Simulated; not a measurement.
# As4S7Li4, r2SCAN: a self-consistent calculation at fixed positions

Program: an electronic-structure code (development build), plane waves with its own PAW datasets. The cell is a crystal's, with a point defect. It was generated, and needn't be a real material.

## Input

Lengths are in Å, energies in eV and positions fractional. Keys for the starting density, mixing and convergence are left out.

```yaml
crystal:
  lattice:
    - [3.830631, 2.855501, 5.140369]
    - [5.933838, -2.715031, -0.073045]
    - [2.078065, 5.233847, -4.85882]
  atoms:
    - { symbol: As, position: [0.439532, 0.113923, 0.11146] }
    - { symbol: As, position: [0.956408, 0.617876, 0.632774] }
    - { symbol: As, position: [0.414224, 0.155508, 0.570622] }
    - { symbol: As, position: [0.937809, 0.642997, 0.080424] }
    - { symbol: S, position: [0.131345, 0.367123, 0.411382] }
    - { symbol: S, position: [0.643374, 0.861957, 0.888922] }
    - { symbol: S, position: [0.080955, 0.391029, 0.851966] }
    - { symbol: S, position: [0.593569, 0.886976, 0.354162] }
    - { symbol: S, position: [0.116797, 0.853878, 0.64176] }
    - { symbol: S, position: [0.655667, 0.325258, 0.151836] }
    - { symbol: S, position: [0.11221, 0.886808, 0.126431] }
    - { symbol: Li, position: [0.370512, 0.630412, 0.372749] }
    - { symbol: Li, position: [0.870102, 0.137471, 0.876986] }
    - { symbol: Li, position: [0.370887, 0.61241, 0.874524] }
    - { symbol: Li, position: [0.88608, 0.130814, 0.369396] }
kpoints:
  mp_grid: { grid: [3, 3, 3], shift: [0.0, 0.5, 0.0] }
magnetization:
  spin_polarized: false
scf:
  occupations: { method: fermi_dirac }
  lower_state_search: "off"
hamiltonian:
  pseudopotentials: { kind: paw }
  xc: r2scan
basis:
  ecutwfc: 500
```

## Result

- Free energy: -26627.7645 eV per cell, -1775.1843 eV per atom (its zero depends on the PAW datasets)
- Energy extrapolated to zero smearing: -26627.7367 eV per cell
- Valence electrons: 114
- k-points at the start of the run: 14
- Spin: not polarised

Electrons near each atom are the smooth valence density's integral over a sphere (radii in Å: As 1.40, S 1.32, Li 1.40). The spheres may overlap, only waves up to 11 Å⁻¹ are summed, and the values aren't ionic charges.

| Atom | Electrons |
|---|---|
| As 1 | 13.86 |
| As 2 | 14.25 |
| As 3 | 13.90 |
| As 4 | 13.90 |
| S 5 | 5.35 |
| S 6 | 5.23 |
| S 7 | 5.44 |
| S 8 | 5.27 |
| S 9 | 5.38 |
| S 10 | 5.30 |
| S 11 | 5.30 |
| Li 12 | 2.44 |
| Li 13 | 2.54 |
| Li 14 | 2.38 |
| Li 15 | 2.64 |

Long-wave Fourier components of the smooth valence density, as the integral over the cell of the density times exp(-iG·r), in electrons:

| h k l | d, Å | Re | Im |
|---|---|---|---|
| 0 0 1 | 7.430 | 3.86 | -2.93 |
| 1 0 0 | 6.648 | 6.80 | -5.23 |
| 0 1 0 | 6.184 | 3.61 | 2.33 |
| 1 1 0 | 5.480 | -41.6 | 21.9 |
| 1 0 -1 | 5.034 | -1.00 | -1.78 |
| 1 0 1 | 4.879 | 4.20 | 19.8 |
| 0 1 -1 | 4.800 | 5.72 | 12.0 |
| 0 1 1 | 4.708 | -5.18 | -1.52 |
| 1 1 -1 | 4.504 | 3.78 | 4.11 |
| 1 1 1 | 4.322 | 1.33 | -4.23 |
| 1 -1 0 | 3.945 | -18.2 | -30.9 |
| 0 0 2 | 3.715 | 12.0 | -29.4 |
| 1 -1 -1 | 3.493 | -0.52 | -3.38 |
| 1 -1 1 | 3.476 | -4.26 | -1.65 |

This state isn't known to be the ground state.
